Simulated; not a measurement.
# CsHgBr3, a composed functional: a self-consistent calculation at fixed positions

Program: an electronic-structure code (development build), plane waves with its own PAW datasets. The cell is strained, with displaced atoms. It was generated, and needn't be a real material.

## Input

Lengths are in Å, energies in eV and positions fractional. Keys for the starting density, mixing and convergence are left out.

```yaml
crystal:
  lattice:
    - [5.698921, -0.23109, 0.283077]
    - [-0.23109, 5.974644, 0.000919]
    - [0.283077, 0.000919, 5.876469]
  atoms:
    - { symbol: Cs, position: [0.992601, 0.0005, 0.007346] }
    - { symbol: Hg, position: [0.501357, 0.50084, 0.506431] }
    - { symbol: Br, position: [0.98269, 0.497677, 0.501325] }
    - { symbol: Br, position: [0.513913, 0.007036, 0.504693] }
    - { symbol: Br, position: [0.500453, 0.498339, 0.002092] }
kpoints:
  mp_grid: { grid: [2, 2, 2], shift: [0, 0, 0] }
magnetization:
  spin_polarized: false
scf:
  occupations: { method: fermi_dirac }
hamiltonian:
  pseudopotentials: { kind: paw }
  xc:
    exchange: pbe
    correlation: pbe
    exx: { coeff: 0.303, omega: 0.148 }
basis:
  ecutwfc: 420
```

## Result

The hybrid ran on the mesh above. Its free energy and density were then corrected to a 3×3×3 mesh, by adding the change that a PBE run showed between the two meshes.

- Free energy: -27855.4792 eV per cell, -5571.0958 eV per atom (its zero depends on the PAW datasets)
- Valence electrons: 50
- k-points at the start of the run: 8
- Spin: not polarised

Electrons near each atom are the smooth valence density's integral over a sphere (radii in Å: Cs 1.40, Hg 1.40, Br 1.40). The spheres may overlap, only waves up to 11 Å⁻¹ are summed, and the values aren't ionic charges.

| Atom | Electrons |
|---|---|
| Cs 1 | 6.67 |
| Hg 2 | 18.32 |
| Br 3 | 6.02 |
| Br 4 | 6.03 |
| Br 5 | 6.02 |

Long-wave Fourier components of the smooth valence density, as its integral over the cell times exp(-iG·r), in electrons:

| h k l | d, Å | Re | Im |
|---|---|---|---|
| 0 1 0 | 5.960 | -16.5 | -0.32 |
| 0 0 1 | 5.855 | -16.5 | 0.54 |
| 1 0 0 | 5.665 | -16.5 | 1.55 |
| 1 0 1 | 4.286 | 15.8 | -1.69 |
| 1 -1 0 | 4.279 | 15.8 | -0.10 |
| 0 1 1 | 4.190 | 15.6 | -0.57 |
| 0 1 -1 | 4.164 | 15.6 | 0.80 |
| 1 1 0 | 3.953 | 15.3 | 0.06 |
| 1 0 -1 | 3.886 | 15.1 | 0.11 |
| 1 -1 1 | 3.575 | 1.29 | 0.59 |
| 1 1 1 | 3.392 | 0.56 | 0.56 |
| 1 -1 -1 | 3.346 | 0.41 | 0.16 |
| 1 1 -1 | 3.172 | -0.33 | 0.11 |
| 0 2 0 | 2.980 | 23.8 | -0.27 |

This state isn't known to be the ground state.
